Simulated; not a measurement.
# SrRh2As2, LDA: a self-consistent calculation at fixed positions

Program: an electronic-structure code (development build), plane waves with its own PAW datasets. The cell is a known structure type with other elements put in, at an estimated volume. It was generated, and needn't be a real material.

## Input

Lengths are in Å, energies in eV and positions fractional. Keys for the starting density, mixing and convergence are left out.

```yaml
crystal:
  lattice:
    - [-2.853525, 2.822424, 0.0]
    - [0.0, 2.822424, 6.290155]
    - [2.853525, 2.822424, 0.0]
  atoms:
    - { symbol: Sr, position: [0.0, 0.0, 0.0] }
    - { symbol: Rh, position: [0.75, 0.5, 0.25], spin: 1, spin_axis: [-0.52968, 0.39863, -0.74868] }
    - { symbol: Rh, position: [0.25, 0.5, 0.75], spin: 1, spin_axis: [-0.38655, -0.11954, -0.91449] }
    - { symbol: As, position: [0.6388, 0.7224, 0.6388] }
    - { symbol: As, position: [0.3612, 0.2776, 0.3612] }
kpoints:
  mp_grid: { grid: [5, 3, 5], shift: [0.0, 0.5, 0.0] }
magnetization:
  noncollinear: true
  spin_orbit: false
scf:
  occupations: { method: fermi_dirac }
hamiltonian:
  pseudopotentials: { kind: paw }
  xc: lda
basis:
  ecutwfc: 420
```

## Result

- Free energy: -25552.9825 eV per cell, -5110.5965 eV per atom (its zero depends on the PAW datasets)
- Energy extrapolated to zero smearing: -25552.9294 eV per cell
- Valence electrons: 74
- k-points at the start of the run: 24
- Spin: spinor wavefunctions, with every site's spin moment under 0.01 μB

Electrons near each atom are the smooth valence density's integral over a sphere (radii in Å: Sr 1.40, Rh 1.40, As 1.40). The spheres may overlap, only waves up to 11 Å⁻¹ are summed, and the values aren't ionic charges.

| Atom | Electrons |
|---|---|
| Sr 1 | 8.03 |
| Rh 2 | 16.47 |
| Rh 3 | 16.47 |
| As 4 | 14.38 |
| As 5 | 14.38 |

Long-wave Fourier components of the smooth valence density, as its integral over the cell times exp(-iG·r), in electrons:

| h k l | d, Å | Re | Im |
|---|---|---|---|
| 0 1 0 | 6.290 | -27.0 | 0.00 |
| 0 0 1 | 3.824 | -8.94 | 0.00 |
| 0 1 1 | 3.824 | -8.95 | 0.00 |
| 1 0 0 | 3.824 | -8.94 | 0.00 |
| 1 1 0 | 3.824 | -8.95 | 0.00 |
| 0 2 0 | 3.145 | 7.46 | 0.00 |
| 0 1 -1 | 2.899 | 21.3 | 0.00 |
| 0 2 1 | 2.899 | 21.3 | 0.00 |
| 1 2 0 | 2.899 | 21.3 | 0.00 |
| 1 -1 0 | 2.899 | 21.3 | 0.00 |
| 1 0 -1 | 2.853 | 3.29 | 0.00 |
| 1 1 1 | 2.822 | 3.29 | 0.00 |
| 1 1 -1 | 2.599 | 19.4 | 0.00 |
| 1 -1 -1 | 2.599 | 19.4 | 0.00 |

This state isn't known to be the ground state.
